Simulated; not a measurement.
# Sb12Pd3, a composed functional: a self-consistent calculation at fixed positions

Program: an electronic-structure code (development build), plane waves with its own PAW datasets. The cell is a known structure type with other elements put in, at an estimated volume. It was generated, and needn't be a real material.

## Input

Lengths are in Å, energies in eV and positions fractional. Keys for the starting density, mixing and convergence are left out.

```yaml
crystal:
  lattice:
    - [8.590216, 0.0, 0.0]
    - [-2.935971, 7.616662, 0.0]
    - [-0.032892, -1.062312, 5.27851]
  atoms:
    - { symbol: Sb, position: [0.1249, 0.2961, 0.7952] }
    - { symbol: Sb, position: [0.8751, 0.7039, 0.2048] }
    - { symbol: Sb, position: [0.7685, 0.8321, 0.6086] }
    - { symbol: Sb, position: [0.2315, 0.1679, 0.3914] }
    - { symbol: Pd, position: [0.3286, 0.62065, 0.05828] }
    - { symbol: Pd, position: [0.6714, 0.37935, 0.94172] }
    - { symbol: Sb, position: [0.5489, 0.5729, 0.7271] }
    - { symbol: Sb, position: [0.4511, 0.4271, 0.2729] }
    - { symbol: Pd, position: [0.0, 0.0, 0.0] }
    - { symbol: Sb, position: [0.563, 0.9144, 0.3405] }
    - { symbol: Sb, position: [0.437, 0.0856, 0.6595] }
    - { symbol: Sb, position: [0.099, 0.6317, 0.4021] }
    - { symbol: Sb, position: [0.901, 0.3683, 0.5979] }
    - { symbol: Sb, position: [0.2148, 0.8378, 0.822] }
    - { symbol: Sb, position: [0.7852, 0.1622, 0.178] }
kpoints:
  mp_grid: { grid: [3, 3, 4], shift: [0.5, 0.0, 0.0] }
magnetization:
  spin_polarized: false
scf:
  occupations: { method: fermi_dirac }
  lower_state_search: "off"
hamiltonian:
  pseudopotentials: { kind: paw }
  xc: { exchange: r2scan, correlation: pbesol }
basis:
  ecutwfc: 500
```

## Result

- Free energy: -99076.2839 eV per cell, -6605.0856 eV per atom (its zero depends on the PAW datasets)
- Energy extrapolated to zero smearing: -99076.1950 eV per cell
- Valence electrons: 234
- k-points at the start of the run: 19
- Spin: not polarised

Electrons near each atom are the smooth valence density's integral over a sphere (radii in Å: Sb 1.40, Pd 1.40). The spheres may overlap, only waves up to 11 Å⁻¹ are summed, and the values aren't ionic charges.

| Atom | Electrons |
|---|---|
| Sb 1 | 13.44 |
| Sb 2 | 13.44 |
| Sb 3 | 13.54 |
| Sb 4 | 13.54 |
| Pd 5 | 17.49 |
| Pd 6 | 17.49 |
| Sb 7 | 13.52 |
| Sb 8 | 13.52 |
| Pd 9 | 17.49 |
| Sb 10 | 13.51 |
| Sb 11 | 13.51 |
| Sb 12 | 13.52 |
| Sb 13 | 13.52 |
| Sb 14 | 13.42 |
| Sb 15 | 13.42 |

Long-wave Fourier components of the smooth valence density, as its integral over the cell times exp(-iG·r), in electrons:

| h k l | d, Å | Re | Im |
|---|---|---|---|
| 1 0 0 | 7.991 | 0.33 | 0.00 |
| 0 1 0 | 7.467 | -7.14 | 0.00 |
| 1 -1 0 | 6.852 | 10.5 | 0.00 |
| 0 0 1 | 5.279 | 6.38 | 0.00 |
| 0 1 -1 | 4.777 | -13.6 | 0.00 |
| 1 1 0 | 4.668 | 17.1 | 0.00 |
| 1 0 -1 | 4.571 | 0.75 | 0.00 |
| 1 -1 1 | 4.434 | 18.3 | 0.00 |
| 1 0 1 | 4.255 | 10.3 | 0.00 |
| 2 -1 0 | 4.226 | 1.78 | 0.00 |
| 2 0 0 | 3.995 | -2.20 | 0.00 |
| 1 -2 0 | 3.990 | 4.09 | 0.00 |
| 1 -1 -1 | 3.968 | 0.33 | 0.00 |
| 0 1 1 | 3.958 | 2.10 | 0.00 |

This state isn't known to be the ground state.
